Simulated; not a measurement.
# VO3Sr, PBE +U: a self-consistent calculation at fixed positions

Program: an electronic-structure code (development build), plane waves with its own PAW datasets. The cell is a known structure type with other elements put in, at an estimated volume. It was generated, and needn't be a real material.

## Input

Lengths are in Å, energies in eV and positions fractional. Keys for the starting density, mixing and convergence are left out.

```yaml
crystal:
  lattice:
    - [3.96964476, 0.0, 0.0]
    - [0.0, 3.96964476, 0.0]
    - [0.0, 0.0, 3.96964476]
  atoms:
    - { symbol: V, position: [0.0, 0.0, 0.0], spin: 1.0 }
    - { symbol: O, position: [0.5, 0.0, 0.0] }
    - { symbol: O, position: [0.0, 0.5, 0.0] }
    - { symbol: O, position: [0.0, 0.0, 0.5] }
    - { symbol: Sr, position: [0.5, 0.5, 0.5] }
kpoints:
  mp_grid: { grid: [5, 5, 5], shift: [0.5, 0.5, 0.5] }
magnetization:
  spin_polarized: true
scf:
  occupations: { method: fermi_dirac }
hamiltonian:
  pseudopotentials: { kind: paw }
  xc: pbe
  hubbard:
    projectors: all-electron-ortho-atomic
    sites: [{ species: V, l: d, u_eff: 3.88 }]
basis:
  ecutwfc: 420
```

## Result

- Free energy: -8161.3647 eV per cell, -1632.2729 eV per atom (its zero depends on the PAW datasets)
- Energy extrapolated to zero smearing: -8161.3591 eV per cell
- Valence electrons: 41
- k-points at the start of the run: 63 (the crystal's symmetry wasn't imposed)
- Spin: collinear
- Total spin moment of the cell: about 1.0 μB

Electrons near each atom are the smooth valence density's integral over a sphere (radii in Å: V 1.40, O 0.95, Sr 1.40). The spheres may overlap, only waves up to 11 Å⁻¹ are summed, and the values aren't ionic charges. The spin moments are the program's own, from other spheres that don't overlap.

| Atom | Electrons | Spin moment, μB |
|---|---|---|
| V 1 | 12.82 | 0.89 |
| O 2 | 5.69 | -0.04 |
| O 3 | 5.69 | -0.04 |
| O 4 | 5.69 | -0.04 |
| Sr 5 | 8.02 | 0.00 |

Eigenvalues of the Hubbard occupation matrices (spin up; spin down):

- V 1 3d: 0.25 0.25 0.33 0.33 0.98; 0.12 0.17 0.17 0.29 0.29

Long-wave Fourier components of the smooth valence density, as its integral over the cell times exp(-iG·r), in electrons:

| h k l | d, Å | Re | Im |
|---|---|---|---|
| 0 0 1 | 3.970 | 8.63 | 0.00 |
| 0 1 0 | 3.970 | 8.63 | 0.00 |
| 1 0 0 | 3.970 | 8.63 | 0.00 |
| 0 1 1 | 2.807 | 7.61 | 0.00 |
| 0 1 -1 | 2.807 | 7.71 | 0.00 |
| 1 0 1 | 2.807 | 7.61 | 0.00 |
| 1 0 -1 | 2.807 | 7.71 | 0.00 |
| 1 1 0 | 2.807 | 7.61 | 0.00 |
| 1 -1 0 | 2.807 | 7.71 | 0.00 |
| 1 1 1 | 2.292 | -7.44 | 0.00 |
| 1 1 -1 | 2.292 | -7.35 | 0.00 |
| 1 -1 1 | 2.292 | -7.35 | 0.00 |
| 1 -1 -1 | 2.292 | -7.35 | 0.00 |
| 0 0 2 | 1.985 | 16.8 | 0.00 |

This state isn't known to be the ground state.
